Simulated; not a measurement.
# YAs, r2SCAN: a self-consistent calculation at fixed positions

Program: an electronic-structure code (development build), plane waves with its own PAW datasets. The cell is a known structure type with other elements put in, then strained and with its atoms displaced. It was generated, and needn't be a real material.

## Input

Lengths are in Å, energies in eV and positions fractional. Keys for the starting density, mixing and convergence are left out.

```yaml
crystal:
  lattice:
    - [-0.01754, 2.923793, 2.924598]
    - [2.926216, -0.009164, 2.916222]
    - [2.950987, 2.940188, -0.033936]
  atoms:
    - { symbol: "Y", position: [0.982223, 0.977797, 0.986733] }
    - { symbol: As, position: [0.453587, 0.480954, 0.536801] }
kpoints:
  mp_grid: { grid: [5, 5, 5], shift: [0.5, 0.0, 0.5] }
magnetization:
  spin_polarized: false
scf:
  occupations: { method: fermi_dirac }
  lower_state_search: "off"
hamiltonian:
  pseudopotentials: { kind: paw }
  xc: r2scan
basis:
  ecutwfc: 500
```

## Result

- Free energy: -8727.8851 eV per cell, -4363.9426 eV per atom (its zero depends on the PAW datasets)
- Energy extrapolated to zero smearing: -8727.8838 eV per cell
- Valence electrons: 26
- k-points at the start of the run: 63
- Spin: not polarised

Electrons near each atom are the smooth valence density's integral over a sphere (radii in Å: Y 1.40, As 1.40). The spheres may overlap, only waves up to 11 Å⁻¹ are summed, and the values aren't ionic charges.

| Atom | Electrons |
|---|---|
| Y 1 | 8.79 |
| As 2 | 14.29 |

Long-wave Fourier components of the smooth valence density, as the integral over the cell of the density times exp(-iG·r), in electrons:

| h k l | d, Å | Re | Im |
|---|---|---|---|
| 0 0 1 | 3.424 | -4.79 | 3.05 |
| 1 0 0 | 3.399 | -4.63 | -2.51 |
| 0 1 0 | 3.386 | -5.03 | -0.49 |
| 1 1 1 | 3.372 | -5.20 | -0.01 |
| 0 1 1 | 2.947 | 14.9 | -0.01 |
| 1 1 0 | 2.937 | 14.1 | 5.27 |
| 1 0 1 | 2.937 | 15.0 | 1.58 |
| 1 0 -1 | 2.095 | 9.55 | 3.80 |
| 0 1 -1 | 2.086 | 10.0 | 2.72 |
| 1 1 2 | 2.083 | 10.2 | 0.87 |
| 1 -1 0 | 2.078 | 10.3 | 1.18 |
| 2 1 1 | 2.068 | 9.28 | 4.65 |
| 1 2 1 | 2.066 | 9.69 | 3.54 |
| 0 1 2 | 1.786 | -3.74 | 2.78 |

This state isn't known to be the ground state.
